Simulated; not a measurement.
# F6CrHg, a composed functional: a self-consistent calculation at fixed positions

Program: an electronic-structure code (development build), plane waves with its own PAW datasets. The cell matches entry 1525284 of the Crystallography Open Database, at 1.026 times its volume per atom.

## Input

Lengths are in Å, energies in eV and positions fractional. Keys for the starting density, mixing and convergence are left out.

```yaml
crystal:
  lattice:
    - [5.171454, 0.0, 0.0]
    - [-2.585727, 4.478612, 0.0]
    - [0.0, -2.985738, 4.795293]
  atoms:
    - { symbol: F, position: [0.2385, 0.857, 0.7855] }
    - { symbol: F, position: [0.9285, 0.167, 0.7855] }
    - { symbol: F, position: [0.6185, 0.547, 0.7855] }
    - { symbol: F, position: [0.7615, 0.143, 0.2145] }
    - { symbol: F, position: [0.0715, 0.833, 0.2145] }
    - { symbol: F, position: [0.3815, 0.453, 0.2145] }
    - { symbol: Cr, position: [0.0, 0.0, 0.0] }
    - { symbol: Hg, position: [0.5, 0.0, 0.5] }
kpoints:
  mp_grid: { grid: [4, 5, 4], shift: [0.5, 0.5, 0.0] }
magnetization:
  spin_polarized: false
scf:
  occupations: { method: cold, width: 0.0408 }
  lower_state_search: "off"
hamiltonian:
  pseudopotentials: { kind: paw }
  xc: { exchange: r2scan, correlation: pbe }
basis:
  ecutwfc: 500
```

## Result

- Free energy: -22065.8920 eV per cell, -2758.2365 eV per atom (its zero depends on the PAW datasets)
- Energy extrapolated to zero smearing: -22065.8915 eV per cell
- Valence electrons: 76
- k-points at the start of the run: 40
- Spin: not polarised

Electrons near each atom are the smooth valence density's integral over a sphere (radii in Å: F 0.96, Cr 1.40, Hg 1.40). The spheres may overlap, only waves up to 11 Å⁻¹ are summed, and the values aren't ionic charges.

| Atom | Electrons |
|---|---|
| F 1 | 6.71 |
| F 2 | 6.71 |
| F 3 | 6.71 |
| F 4 | 6.71 |
| F 5 | 6.71 |
| F 6 | 6.71 |
| Cr 7 | 14.18 |
| Hg 8 | 18.35 |

Long-wave Fourier components of the smooth valence density, as its integral over the cell times exp(-iG·r), in electrons:

| h k l | d, Å | Re | Im |
|---|---|---|---|
| 0 0 1 | 4.795 | 3.71 | 0.00 |
| 0 1 -1 | 4.276 | -1.61 | 0.00 |
| 1 0 0 | 4.276 | -1.61 | 0.00 |
| 1 -1 0 | 4.276 | -1.61 | 0.00 |
| 0 1 0 | 3.802 | 26.8 | 0.00 |
| 1 0 -1 | 3.802 | 26.8 | 0.00 |
| 1 -1 1 | 3.802 | 26.8 | 0.00 |
| 1 0 1 | 2.804 | 19.9 | 0.00 |
| 1 -1 -1 | 2.804 | 19.9 | 0.00 |
| 0 1 -2 | 2.804 | 19.9 | 0.00 |
| 1 1 -1 | 2.586 | 4.54 | 0.00 |
| 1 -2 1 | 2.586 | 4.54 | 0.00 |
| 2 -1 0 | 2.586 | 4.54 | 0.00 |
| 0 1 1 | 2.421 | -4.04 | 0.00 |

This state isn't known to be the ground state.
